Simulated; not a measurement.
# F12Pt2Mn2Cl, PBEsol +U: a self-consistent calculation at fixed positions

Program: an electronic-structure code (development build), plane waves with its own PAW datasets. The cell is a crystal's, with a point defect. It was generated, and needn't be a real material.

## Input

Lengths are in Å, energies in eV and positions fractional. Keys for the starting density, mixing and convergence are left out.

```yaml
crystal:
  lattice:
    - [8.004929, 4.626654, 0.000628]
    - [-2.666372, 4.623297, 0.001025]
    - [-0.001154, -3.081758, 4.975703]
  atoms:
    - { symbol: F, position: [0.123589, 0.758305, 0.760449] }
    - { symbol: F, position: [0.61869, 0.286268, 0.752066] }
    - { symbol: F, position: [0.440778, 0.653679, 0.758282] }
    - { symbol: F, position: [0.924058, 0.170473, 0.741763] }
    - { symbol: F, position: [0.333657, 0.202564, 0.776586] }
    - { symbol: F, position: [0.817004, 0.692989, 0.767352] }
    - { symbol: F, position: [0.371922, 0.740033, 0.23383] }
    - { symbol: F, position: [0.88088, 0.245189, 0.231288] }
    - { symbol: F, position: [0.060157, 0.843194, 0.224149] }
    - { symbol: F, position: [0.557348, 0.31791, 0.24322] }
    - { symbol: F, position: [0.172271, 0.300923, 0.221262] }
    - { symbol: F, position: [0.673078, 0.802855, 0.234166] }
    - { symbol: Pt, position: [0.001679, 0.99753, 0.998194] }
    - { symbol: Pt, position: [0.498424, 0.501641, 0.017322] }
    - { symbol: Mn, position: [0.252655, 0.785677, 0.51752], spin: 4.5 }
    - { symbol: Mn, position: [0.751161, 0.248868, 0.480031], spin: -4.5 }
    - { symbol: Cl, position: [0.118458, 0.336521, 0.583057] }
kpoints:
  mp_grid: { grid: [2, 4, 4], shift: [0.5, 0.5, 0.5] }
magnetization:
  spin_polarized: true
scf:
  occupations: { method: fermi_dirac }
hamiltonian:
  pseudopotentials: { kind: paw }
  xc: pbesol
  hubbard:
    projectors: all-electron-ortho-atomic
    sites: [{ species: Mn, l: d, u_eff: 1.51 }]
basis:
  ecutwfc: 420
```

## Result

- Free energy: -43159.6064 eV per cell, -2538.8004 eV per atom (its zero depends on the PAW datasets)
- Energy extrapolated to zero smearing: -43159.5584 eV per cell
- Valence electrons: 157
- k-points at the start of the run: 16
- Spin: collinear
- Total spin moment of the cell: about -1.0 μB

Electrons near each atom are the smooth valence density's integral over a sphere (radii in Å: F 0.96, Pt 1.40, Mn 1.40, Cl 1.28). The spheres may overlap, only waves up to 11 Å⁻¹ are summed, and the values aren't ionic charges. The spin moments are the program's own, from other spheres that don't overlap.

| Atom | Electrons | Spin moment, μB |
|---|---|---|
| F 1 | 6.69 | -0.10 |
| F 2 | 6.64 | 0.00 |
| F 3 | 6.67 | 0.01 |
| F 4 | 6.67 | -0.02 |
| F 5 | 6.75 | 0.00 |
| F 6 | 6.65 | -0.01 |
| F 7 | 6.68 | 0.00 |
| F 8 | 6.69 | -0.03 |
| F 9 | 6.77 | -0.05 |
| F 10 | 6.70 | -0.01 |
| F 11 | 6.69 | -0.07 |
| F 12 | 6.69 | -0.01 |
| Pt 13 | 17.42 | -0.03 |
| Pt 14 | 17.35 | -0.02 |
| Mn 15 | 13.83 | 4.08 |
| Mn 16 | 13.94 | -4.10 |
| Cl 17 | 6.15 | -0.41 |

Long-wave Fourier components of the smooth valence density, as its integral over the cell times exp(-iG·r), in electrons:

| h k l | d, Å | Re | Im |
|---|---|---|---|
| 1 0 0 | 8.832 | 3.73 | -4.12 |
| 1 0 -1 | 5.016 | -6.39 | -1.13 |
| 0 0 1 | 4.976 | 5.93 | 1.31 |
| 0 1 0 | 4.704 | -1.17 | -5.36 |
| 0 1 -1 | 4.703 | 0.44 | 7.23 |
| 1 1 -1 | 4.417 | 10.6 | 6.64 |
| 2 0 0 | 4.416 | 7.47 | -3.64 |
| 1 -1 0 | 4.414 | 9.42 | 1.92 |
| 1 1 0 | 3.932 | 57.7 | -4.04 |
| 2 0 -1 | 3.930 | 57.6 | 5.00 |
| 1 -1 1 | 3.928 | 59.1 | -1.87 |
| 1 0 1 | 3.873 | 0.87 | 3.12 |
| 2 1 -1 | 3.472 | 7.24 | -1.81 |
| 2 -1 0 | 3.469 | -0.42 | 3.38 |

This state isn't known to be the ground state.
